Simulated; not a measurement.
# TbPd2Ga2, r2SCAN: a self-consistent calculation at fixed positions

Program: an electronic-structure code (development build), plane waves with its own PAW datasets. The cell is a known structure type with other elements put in, then strained and with its atoms displaced. It was generated, and needn't be a real material.

## Input

Lengths are in Å, energies in eV and positions fractional. Keys for the starting density, mixing and convergence are left out.

```yaml
crystal:
  lattice:
    - [-0.03127, 4.200773, -0.016182]
    - [4.178191, -0.03127, 0.034072]
    - [2.031951, 2.104467, -5.002175]
  atoms:
    - { symbol: Tb, position: [0.0192, 0.004842, 0.006328] }
    - { symbol: Pd, position: [0.757283, 0.215581, 0.509454] }
    - { symbol: Pd, position: [0.286508, 0.7519, 0.483915] }
    - { symbol: Ga, position: [0.376294, 0.388392, 0.2446] }
    - { symbol: Ga, position: [0.628373, 0.626299, 0.749822] }
kpoints:
  mp_grid: { grid: [5, 5, 4], shift: [0.0, 0.5, 0.0] }
magnetization:
  spin_polarized: false
scf:
  occupations: { method: fermi_dirac }
  lower_state_search: standard
hamiltonian:
  pseudopotentials: { kind: paw }
  xc: r2scan
basis:
  ecutwfc: 500
```

## Result

- Free energy: -31507.0840 eV per cell, -6301.4168 eV per atom (its zero depends on the PAW datasets)
- Energy extrapolated to zero smearing: -31506.9823 eV per cell
- Valence electrons: 81
- k-points at the start of the run: 51
- Spin: not polarised

Electrons near each atom are the smooth valence density's integral over a sphere (radii in Å: Tb 1.40, Pd 1.40, Ga 1.40). The spheres may overlap, only waves up to 11 Å⁻¹ are summed, and the values aren't ionic charges.

| Atom | Electrons |
|---|---|
| Tb 1 | 16.74 |
| Pd 2 | 17.61 |
| Pd 3 | 17.61 |
| Ga 4 | 12.56 |
| Ga 5 | 12.56 |

Long-wave Fourier components of the smooth valence density, as its integral over the cell times exp(-iG·r), in electrons:

| h k l | d, Å | Re | Im |
|---|---|---|---|
| 0 0 1 | 5.011 | -14.7 | -1.24 |
| 1 0 1 | 3.884 | -1.09 | -2.28 |
| 0 1 0 | 3.878 | 1.72 | 0.59 |
| 1 0 0 | 3.863 | -3.41 | -1.09 |
| 0 1 1 | 3.834 | -1.53 | -0.67 |
| 1 -1 0 | 2.984 | 7.01 | 5.09 |
| 1 1 1 | 2.940 | 6.36 | -2.61 |
| 0 1 -1 | 2.630 | 17.6 | -0.95 |
| 1 0 2 | 2.624 | 23.0 | -1.97 |
| 1 0 -1 | 2.605 | 25.4 | -1.77 |
| 0 1 2 | 2.588 | 21.0 | -1.40 |
| 1 -1 1 | 2.583 | 30.9 | -5.70 |
| 1 -1 -1 | 2.545 | 28.9 | -5.70 |
| 1 1 0 | 2.543 | 30.1 | -2.23 |

This state isn't known to be the ground state.
